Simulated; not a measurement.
# TeCd, a composed functional: a self-consistent calculation at fixed positions

Program: an electronic-structure code (development build), plane waves with its own PAW datasets. The cell is a known structure type with other elements put in, then strained and with its atoms displaced. It was generated, and needn't be a real material.

## Input

Lengths are in Å, energies in eV and positions fractional. Keys for the starting density, mixing and convergence are left out.

```yaml
crystal:
  lattice:
    - [0.094899, 3.198437, 3.220099]
    - [3.19087, 0.053435, 3.261563]
    - [3.164824, 3.213854, 0.079481]
  atoms:
    - { symbol: Te, position: [0.987472, 0.996647, 0.007828] }
    - { symbol: Cd, position: [0.550709, 0.458908, 0.470947] }
kpoints:
  mp_grid: { grid: [5, 5, 5], shift: [0.0, 0.0, 0.0] }
magnetization:
  spin_polarized: false
scf:
  occupations: { method: fermi_dirac, width: 0.0107 }
  lower_state_search: "off"
hamiltonian:
  pseudopotentials: { kind: paw }
  xc:
    exchange: { pbe: { weight: 1.0, kappa: 0.663, mu: 0.1242 } }
    correlation: lda
basis:
  ecutwfc: 420
```

## Result

- Free energy: -15179.7947 eV per cell, -7589.8973 eV per atom (its zero depends on the PAW datasets)
- Energy extrapolated to zero smearing: -15179.7944 eV per cell
- Valence electrons: 36
- k-points at the start of the run: 63
- Spin: not polarised

Electrons near each atom are the smooth valence density's integral over a sphere (radii in Å: Te 1.40, Cd 1.40). The spheres may overlap, only waves up to 11 Å⁻¹ are summed, and the values aren't ionic charges.

| Atom | Electrons |
|---|---|
| Te 1 | 14.09 |
| Cd 2 | 18.56 |

Long-wave Fourier components of the smooth valence density, as its integral over the cell times exp(-iG·r), in electrons:

| h k l | d, Å | Re | Im |
|---|---|---|---|
| 1 1 1 | 3.748 | -3.97 | -1.30 |
| 0 1 0 | 3.665 | -3.58 | -3.63 |
| 0 0 1 | 3.625 | -3.84 | -3.27 |
| 1 0 0 | 3.600 | -3.37 | 5.56 |
| 1 1 0 | 3.199 | 23.8 | 0.14 |
| 1 0 1 | 3.179 | 23.7 | -1.61 |
| 0 1 1 | 3.128 | 22.2 | 5.63 |
| 1 2 1 | 2.280 | 17.0 | 4.50 |
| 2 1 1 | 2.268 | 17.4 | -1.19 |
| 1 1 2 | 2.254 | 17.1 | 3.20 |
| 0 1 -1 | 2.242 | 17.4 | 1.28 |
| 1 -1 0 | 2.206 | 15.5 | -5.28 |
| 1 0 -1 | 2.195 | 15.7 | -4.12 |
| 2 2 1 | 1.955 | -3.30 | 0.29 |

This state isn't known to be the ground state.
